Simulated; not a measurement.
# Si3Sb, a composed functional: a self-consistent calculation at fixed positions

Program: an electronic-structure code (development build), plane waves with its own PAW datasets. The cell is a known structure type with other elements put in, then strained and with its atoms displaced. It was generated, and needn't be a real material.

## Input

Lengths are in Å, energies in eV and positions fractional. Keys for the starting density, mixing and convergence are left out.

```yaml
crystal:
  lattice:
    - [0.009326, 3.447206, 3.398954]
    - [3.401872, 0.030134, 3.378146]
    - [3.411016, 3.435542, 0.020991]
  atoms:
    - { symbol: Si, position: [0.540893, 0.504925, 0.452343] }
    - { symbol: Si, position: [0.241012, 0.23658, 0.264912] }
    - { symbol: Si, position: [0.801342, 0.714184, 0.766155] }
    - { symbol: Sb, position: [0.987739, 0.981058, 0.043088] }
kpoints:
  mp_grid: { grid: [3, 3, 3], shift: [0, 0, 0] }
magnetization:
  spin_polarized: false
scf:
  occupations: { method: fermi_dirac }
hamiltonian:
  pseudopotentials: { kind: paw }
  xc:
    exchange: pbe
    correlation: pbe
    exx: { coeff: 0.387, omega: 0.169 }
basis:
  ecutwfc: 420
```

## Result

The hybrid ran on the mesh above. Its free energy and density were then corrected to a 5×5×5 mesh, by adding the change that a PBE run showed between the two meshes.

- Free energy: -8397.0248 eV per cell, -2099.2562 eV per atom (its zero depends on the PAW datasets)
- Valence electrons: 27
- k-points at the start of the run: 14
- Spin: not polarised

Electrons near each atom are the smooth valence density's integral over a sphere (radii in Å: Si 1.40, Sb 1.40). The spheres may overlap, only waves up to 11 Å⁻¹ are summed, and the values aren't ionic charges.

| Atom | Electrons |
|---|---|
| Si 1 | 2.96 |
| Si 2 | 2.97 |
| Si 3 | 2.99 |
| Sb 4 | 13.05 |

Long-wave Fourier components of the smooth valence density, as its integral over the cell times exp(-iG·r), in electrons:

| h k l | d, Å | Re | Im |
|---|---|---|---|
| 1 1 1 | 3.951 | 8.37 | -0.79 |
| 1 0 0 | 3.937 | 9.55 | 1.20 |
| 0 0 1 | 3.919 | 8.53 | -3.38 |
| 0 1 0 | 3.905 | 8.48 | 1.28 |
| 1 0 1 | 3.426 | 8.31 | -1.16 |
| 0 1 1 | 3.402 | 8.19 | -1.24 |
| 1 1 0 | 3.378 | 8.09 | 1.41 |
| 1 1 2 | 2.421 | 7.86 | -2.45 |
| 2 1 1 | 2.420 | 8.26 | -0.22 |
| 1 -1 0 | 2.407 | 8.16 | -0.58 |
| 1 2 1 | 2.397 | 8.18 | 0.36 |
| 1 0 -1 | 2.397 | 7.68 | 2.24 |
| 0 1 -1 | 2.391 | 7.55 | 2.77 |
| 2 1 2 | 2.072 | 5.87 | -1.65 |

This state isn't known to be the ground state.
